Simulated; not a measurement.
# LaTiO3, LDA: a self-consistent calculation at fixed positions

Program: an electronic-structure code (development build), plane waves with its own PAW datasets. The cell is a known structure type with other elements put in, at an estimated volume. It was generated, and needn't be a real material.

## Input

Lengths are in Å, energies in eV and positions fractional. Keys for the starting density, mixing and convergence are left out.

```yaml
crystal:
  lattice:
    - [3.96783932, 0.0, 0.0]
    - [0.0, 3.96783932, 0.0]
    - [0.0, 0.0, 3.98589413]
  atoms:
    - { symbol: La, position: [0.0, 0.0, 0.0] }
    - { symbol: Ti, position: [0.5, 0.5, 0.49] }
    - { symbol: O, position: [0.5, 0.5, 0.019] }
    - { symbol: O, position: [0.5, 0.0, 0.517] }
    - { symbol: O, position: [0.0, 0.5, 0.517] }
kpoints:
  mp_grid: { grid: [5, 5, 5], shift: [0.0, 0.0, 0.5] }
magnetization:
  spin_polarized: false
scf:
  occupations: { method: fermi_dirac, width: 0.0381 }
  lower_state_search: "off"
hamiltonian:
  pseudopotentials: { kind: paw }
  xc: lda
basis:
  ecutwfc: 420
```

## Result

- Free energy: -10201.1303 eV per cell, -2040.2261 eV per atom (its zero depends on the PAW datasets)
- Energy extrapolated to zero smearing: -10201.1208 eV per cell
- Valence electrons: 41
- k-points at the start of the run: 18
- Spin: not polarised

Electrons near each atom are the smooth valence density's integral over a sphere (radii in Å: La 1.40, Ti 1.40, O 0.95). The spheres may overlap, only waves up to 11 Å⁻¹ are summed, and the values aren't ionic charges.

| Atom | Electrons |
|---|---|
| La 1 | 8.11 |
| Ti 2 | 12.06 |
| O 3 | 5.69 |
| O 4 | 5.68 |
| O 5 | 5.68 |

Long-wave Fourier components of the smooth valence density, as its integral over the cell times exp(-iG·r), in electrons:

| h k l | d, Å | Re | Im |
|---|---|---|---|
| 0 0 1 | 3.986 | -7.97 | -0.06 |
| 0 1 0 | 3.968 | -8.00 | 0.00 |
| 1 0 0 | 3.968 | -8.00 | 0.00 |
| 0 1 1 | 2.812 | 6.19 | 0.96 |
| 0 1 -1 | 2.812 | 6.19 | -0.96 |
| 1 0 1 | 2.812 | 6.19 | 0.96 |
| 1 0 -1 | 2.812 | 6.19 | -0.96 |
| 1 1 0 | 2.806 | 6.14 | 0.00 |
| 1 -1 0 | 2.806 | 6.14 | 0.00 |
| 1 1 1 | 2.294 | 7.29 | -1.56 |
| 1 1 -1 | 2.294 | 7.29 | 1.56 |
| 1 -1 1 | 2.294 | 7.29 | -1.56 |
| 1 -1 -1 | 2.294 | 7.29 | 1.56 |
| 0 0 2 | 1.993 | 14.9 | -1.39 |

This state isn't known to be the ground state.
